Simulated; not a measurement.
# Cs2Nd2Si2S8, PBE: a self-consistent calculation at fixed positions

Program: an electronic-structure code (development build), plane waves with its own PAW datasets. The cell is a known structure type with other elements put in, then strained and with its atoms displaced. It was generated, and needn't be a real material.

## Input

Lengths are in Å, energies in eV and positions fractional. Keys for the starting density, mixing and convergence are left out.

```yaml
crystal:
  lattice:
    - [6.676448, 0.052253, 0.031901]
    - [0.054247, 7.123559, 0.082482]
    - [-2.771816, 0.080473, 8.350372]
  atoms:
    - { symbol: Cs, position: [0.263409, 0.180083, 0.072967] }
    - { symbol: Cs, position: [0.724989, 0.70463, 0.937271] }
    - { symbol: Nd, position: [0.219324, 0.148998, 0.538879] }
    - { symbol: Nd, position: [0.769078, 0.654547, 0.442071] }
    - { symbol: Si, position: [0.218698, 0.692572, 0.332011] }
    - { symbol: Si, position: [0.772733, 0.188968, 0.662218] }
    - { symbol: S, position: [0.008996, 0.437169, 0.28461] }
    - { symbol: S, position: [0.988119, 0.928794, 0.702872] }
    - { symbol: S, position: [0.975212, 0.936337, 0.286283] }
    - { symbol: S, position: [0.027225, 0.44817, 0.712812] }
    - { symbol: S, position: [0.565631, 0.208442, 0.830367] }
    - { symbol: S, position: [0.417648, 0.723753, 0.158194] }
    - { symbol: S, position: [0.418383, 0.760673, 0.574866] }
    - { symbol: S, position: [0.552547, 0.252702, 0.425623] }
kpoints:
  mp_grid: { grid: [3, 3, 2], shift: [0.5, 0.5, 0.5] }
magnetization:
  spin_polarized: false
scf:
  occupations: { method: fermi_dirac }
  lower_state_search: "off"
hamiltonian:
  pseudopotentials: { kind: paw }
  xc: pbe
basis:
  ecutwfc: 420
```

## Result

- Free energy: -34506.4005 eV per cell, -2464.7429 eV per atom (its zero depends on the PAW datasets)
- Energy extrapolated to zero smearing: -34505.7278 eV per cell
- Valence electrons: 102
- k-points at the start of the run: 9
- Spin: not polarised

Electrons near each atom are the smooth valence density's integral over a sphere (radii in Å: Cs 1.40, Nd 1.40, Si 1.40, S 1.32). The spheres may overlap, only waves up to 11 Å⁻¹ are summed, and the values aren't ionic charges.

| Atom | Electrons |
|---|---|
| Cs 1 | 6.71 |
| Cs 2 | 6.71 |
| Nd 3 | 11.45 |
| Nd 4 | 11.42 |
| Si 5 | 3.49 |
| Si 6 | 3.40 |
| S 7 | 5.33 |
| S 8 | 5.31 |
| S 9 | 5.35 |
| S 10 | 5.23 |
| S 11 | 5.26 |
| S 12 | 5.28 |
| S 13 | 5.35 |
| S 14 | 5.39 |

Long-wave Fourier components of the smooth valence density, as its integral over the cell times exp(-iG·r), in electrons:

| h k l | d, Å | Re | Im |
|---|---|---|---|
| 0 0 1 | 8.362 | -22.3 | -1.77 |
| 0 1 0 | 7.121 | 1.93 | 1.36 |
| 1 0 0 | 6.345 | 4.67 | -1.22 |
| 1 0 -1 | 6.038 | -1.88 | 1.22 |
| 0 1 1 | 5.486 | 7.76 | 5.74 |
| 0 1 -1 | 5.359 | -7.89 | -4.26 |
| 1 1 0 | 4.790 | -15.8 | -10.9 |
| 1 -1 0 | 4.686 | 14.8 | -11.1 |
| 1 1 -1 | 4.614 | 4.89 | 5.50 |
| 1 -1 -1 | 4.597 | -3.68 | 8.92 |
| 1 0 1 | 4.434 | -8.50 | 0.10 |
| 0 0 2 | 4.181 | 6.18 | 0.39 |
| 1 0 -2 | 4.130 | 6.63 | -0.08 |
| 1 1 1 | 3.813 | 0.05 | 5.66 |

This state isn't known to be the ground state.
